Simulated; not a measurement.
# NH3, r2SCAN: a self-consistent calculation at fixed positions

Program: an electronic-structure code (development build), plane waves with its own PAW datasets. The system is an isolated atom, molecule or cluster in a periodic box.

## Input

Lengths are in Å, energies in eV and positions fractional. Keys for the starting density, mixing and convergence are left out.

```yaml
crystal:
  lattice:
    - [8.550861, 0.0, 0.0]
    - [0.0, 8.824934, 0.0]
    - [0.0, 0.0, 7.805953]
  atoms:
    - { symbol: "N", position: [0.511799229, 0.493633262, 0.460024265] }
    - { symbol: H, position: [0.580050769, 0.593092981, 0.492236885] }
    - { symbol: H, position: [0.562238517, 0.406907019, 0.468067387] }
    - { symbol: H, position: [0.419949231, 0.509486059, 0.539975735] }
kpoints:
  mp_grid: { grid: [1, 1, 1], shift: [0.0, 0.0, 0.0] }
magnetization:
  spin_polarized: false
scf:
  occupations: { method: gaussian, width: 0.0108 }
  lower_state_search: "off"
hamiltonian:
  pseudopotentials: { kind: paw }
  xc: r2scan
basis:
  ecutwfc: 500
```

## Result

- Free energy: -432.9572 eV per cell, -108.2393 eV per atom (its zero depends on the PAW datasets)
- Energy extrapolated to zero smearing: -432.9572 eV per cell
- Valence electrons: 8
- k-points at the start of the run: 1
- Spin: not polarised

Electrons near each atom are the smooth valence density's integral over a sphere (radii in Å: N 1.02, H 0.66). The spheres may overlap, only waves up to 11 Å⁻¹ are summed, and the values aren't ionic charges.

| Atom | Electrons |
|---|---|
| N 1 | 5.54 |
| H 2 | 0.85 |
| H 3 | 1.26 |
| H 4 | 0.97 |

Long-wave Fourier components of the smooth valence density, as its integral over the cell times exp(-iG·r), in electrons:

| h k l | d, Å | Re | Im |
|---|---|---|---|
| 0 1 0 | 8.825 | -7.37 | -0.15 |
| 1 0 0 | 8.551 | -7.32 | 0.66 |
| 0 0 1 | 7.806 | -7.20 | -1.34 |
| 1 1 0 | 6.141 | 6.75 | -0.38 |
| 1 -1 0 | 6.141 | 6.78 | -0.70 |
| 0 1 1 | 5.847 | 6.55 | 1.37 |
| 0 1 -1 | 5.847 | 6.73 | -1.11 |
| 1 0 1 | 5.765 | 6.79 | 0.65 |
| 1 0 -1 | 5.765 | 6.41 | -1.88 |
| 1 1 1 | 4.826 | -6.18 | -0.83 |
| 1 1 -1 | 4.826 | -5.99 | 1.55 |
| 1 -1 1 | 4.826 | -6.37 | -0.51 |
| 1 -1 -1 | 4.826 | -5.86 | 1.81 |
| 0 2 0 | 4.412 | 5.79 | 0.26 |

This state isn't known to be the ground state.
